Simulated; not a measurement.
# Bi2Ge3Te2S4, PBE with spin-orbit coupling: a self-consistent calculation at fixed positions

Program: an electronic-structure code (development build), plane waves with its own PAW datasets. The cell is a known structure type with other elements put in, at an estimated volume. It was generated, and needn't be a real material.

## Input

Lengths are in Å, energies in eV and positions fractional. Keys for the starting density, mixing and convergence are left out.

```yaml
crystal:
  lattice:
    - [4.093226, 0.0, 0.0]
    - [-2.046613, 3.544847, 0.0]
    - [-2.046613, 1.181612, 19.659788]
  atoms:
    - { symbol: Bi, position: [0.05416, 0.94584, 0.16248] }
    - { symbol: Bi, position: [0.94584, 0.05416, 0.83752] }
    - { symbol: Ge, position: [0.77739, 0.22261, 0.33217] }
    - { symbol: Ge, position: [0.22261, 0.77739, 0.66783] }
    - { symbol: Ge, position: [0.5, 0.5, 0.5] }
    - { symbol: Te, position: [0.69161, 0.30839, 0.07483] }
    - { symbol: Te, position: [0.30839, 0.69161, 0.92517] }
    - { symbol: S, position: [0.41621, 0.58379, 0.24863] }
    - { symbol: S, position: [0.58379, 0.41621, 0.75137] }
    - { symbol: S, position: [0.13877, 0.86123, 0.41631] }
    - { symbol: S, position: [0.86123, 0.13877, 0.58369] }
kpoints:
  mp_grid: { grid: [5, 5, 1], shift: [0.0, 0.0, 0.0] }
magnetization:
  noncollinear: true
  spin_orbit: true
scf:
  occupations: { method: fermi_dirac }
hamiltonian:
  pseudopotentials: { kind: paw_fr }
  xc: pbe
basis:
  ecutwfc: 420
```

## Result

- Free energy: -55336.8406 eV per cell, -5030.6219 eV per atom (its zero depends on the PAW datasets)
- Energy extrapolated to zero smearing: -55336.8339 eV per cell
- Valence electrons: 128
- k-points at the start of the run: 9
- Spin: spinor wavefunctions, with every site's spin moment under 0.01 μB

Electrons near each atom are the smooth valence density's integral over a sphere (radii in Å: Bi 1.40, Ge 1.40, Te 1.40, S 1.32). The spheres may overlap, only waves up to 11 Å⁻¹ are summed, and the values aren't ionic charges.

| Atom | Electrons |
|---|---|
| Bi 1 | 12.81 |
| Bi 2 | 12.81 |
| Ge 3 | 12.31 |
| Ge 4 | 12.31 |
| Ge 5 | 12.29 |
| Te 6 | 14.12 |
| Te 7 | 14.12 |
| S 8 | 5.21 |
| S 9 | 5.21 |
| S 10 | 5.12 |
| S 11 | 5.12 |

Long-wave Fourier components of the smooth valence density, as its integral over the cell times exp(-iG·r), in electrons:

| h k l | d, Å | Re | Im |
|---|---|---|---|
| 0 0 1 | 19.660 | 5.91 | 0.00 |
| 0 0 2 | 9.830 | -0.81 | 0.00 |
| 0 0 3 | 6.553 | -8.52 | 0.00 |
| 0 0 4 | 4.915 | -16.2 | 0.00 |
| 0 0 5 | 3.932 | -24.0 | 0.00 |
| 0 1 0 | 3.538 | 1.37 | 0.00 |
| 1 0 0 | 3.538 | 1.37 | 0.00 |
| 1 -1 -1 | 3.538 | 1.38 | 0.00 |
| 1 -1 0 | 3.519 | -8.57 | 0.00 |
| 0 1 1 | 3.519 | -8.57 | 0.00 |
| 1 0 -1 | 3.519 | -8.57 | 0.00 |
| 1 0 1 | 3.447 | 22.6 | 0.00 |
| 1 -1 -2 | 3.447 | 22.6 | 0.00 |
| 0 1 -1 | 3.447 | 22.6 | 0.00 |

This state isn't known to be the ground state.
